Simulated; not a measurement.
# Mg2Zn2Ag4, PBE: a self-consistent calculation at fixed positions

Program: an electronic-structure code (development build), plane waves with its own PAW datasets. The cell is strained, with displaced atoms. It was generated, and needn't be a real material.

## Input

Lengths are in Å, energies in eV and positions fractional. Keys for the starting density, mixing and convergence are left out.

```yaml
crystal:
  lattice:
    - [-3.197287, -0.009748, 3.175537]
    - [3.213663, -0.013242, 3.191913]
    - [-0.003494, 6.379534, -0.022989]
  atoms:
    - { symbol: Mg, position: [0.042587, 0.972785, 0.045934] }
    - { symbol: Mg, position: [0.547889, 0.499424, 0.470043] }
    - { symbol: Zn, position: [0.076827, 0.074345, 0.558937] }
    - { symbol: Zn, position: [0.468773, 0.556718, 0.986198] }
    - { symbol: Ag, position: [0.997269, 0.46894, 0.248198] }
    - { symbol: Ag, position: [0.506811, 0.969097, 0.727607] }
    - { symbol: Ag, position: [0.966519, 0.583896, 0.796159] }
    - { symbol: Ag, position: [0.560361, 0.049146, 0.253395] }
kpoints:
  mp_grid: { grid: [4, 4, 3], shift: [0.5, 0.0, 0.0] }
magnetization:
  spin_polarized: false
scf:
  occupations: { method: fermi_dirac, width: 0.1181 }
  lower_state_search: "off"
hamiltonian:
  pseudopotentials: { kind: paw }
  xc: pbe
basis:
  ecutwfc: 420
```

## Result

- Free energy: -40847.0891 eV per cell, -5105.8861 eV per atom (its zero depends on the PAW datasets)
- Energy extrapolated to zero smearing: -40847.0208 eV per cell
- Valence electrons: 120
- k-points at the start of the run: 24
- Spin: not polarised

Electrons near each atom are the smooth valence density's integral over a sphere (radii in Å: Mg 1.40, Zn 1.40, Ag 1.40). The spheres may overlap, only waves up to 11 Å⁻¹ are summed, and the values aren't ionic charges.

| Atom | Electrons |
|---|---|
| Mg 1 | 9.33 |
| Mg 2 | 9.22 |
| Zn 3 | 11.42 |
| Zn 4 | 11.40 |
| Ag 5 | 18.26 |
| Ag 6 | 18.32 |
| Ag 7 | 18.28 |
| Ag 8 | 18.23 |

Long-wave Fourier components of the smooth valence density, as its integral over the cell times exp(-iG·r), in electrons:

| h k l | d, Å | Re | Im |
|---|---|---|---|
| 0 0 1 | 6.379 | 2.83 | -0.24 |
| 0 1 0 | 4.529 | 0.83 | 3.49 |
| 1 0 0 | 4.506 | -0.10 | 3.65 |
| 0 1 -1 | 3.703 | 7.67 | 6.23 |
| 1 0 -1 | 3.688 | 0.39 | -1.02 |
| 0 1 1 | 3.683 | -22.8 | 14.2 |
| 1 0 1 | 3.673 | 7.73 | -1.64 |
| 1 -1 0 | 3.205 | -19.1 | -3.41 |
| 0 0 2 | 3.190 | -22.1 | -1.85 |
| 1 1 0 | 3.184 | -20.6 | -3.62 |
| 1 -1 1 | 2.865 | 4.52 | 5.26 |
| 1 -1 -1 | 2.863 | -8.45 | -3.43 |
| 1 1 -1 | 2.857 | -3.12 | 9.94 |
| 1 1 1 | 2.840 | 7.48 | 4.94 |

This state isn't known to be the ground state.
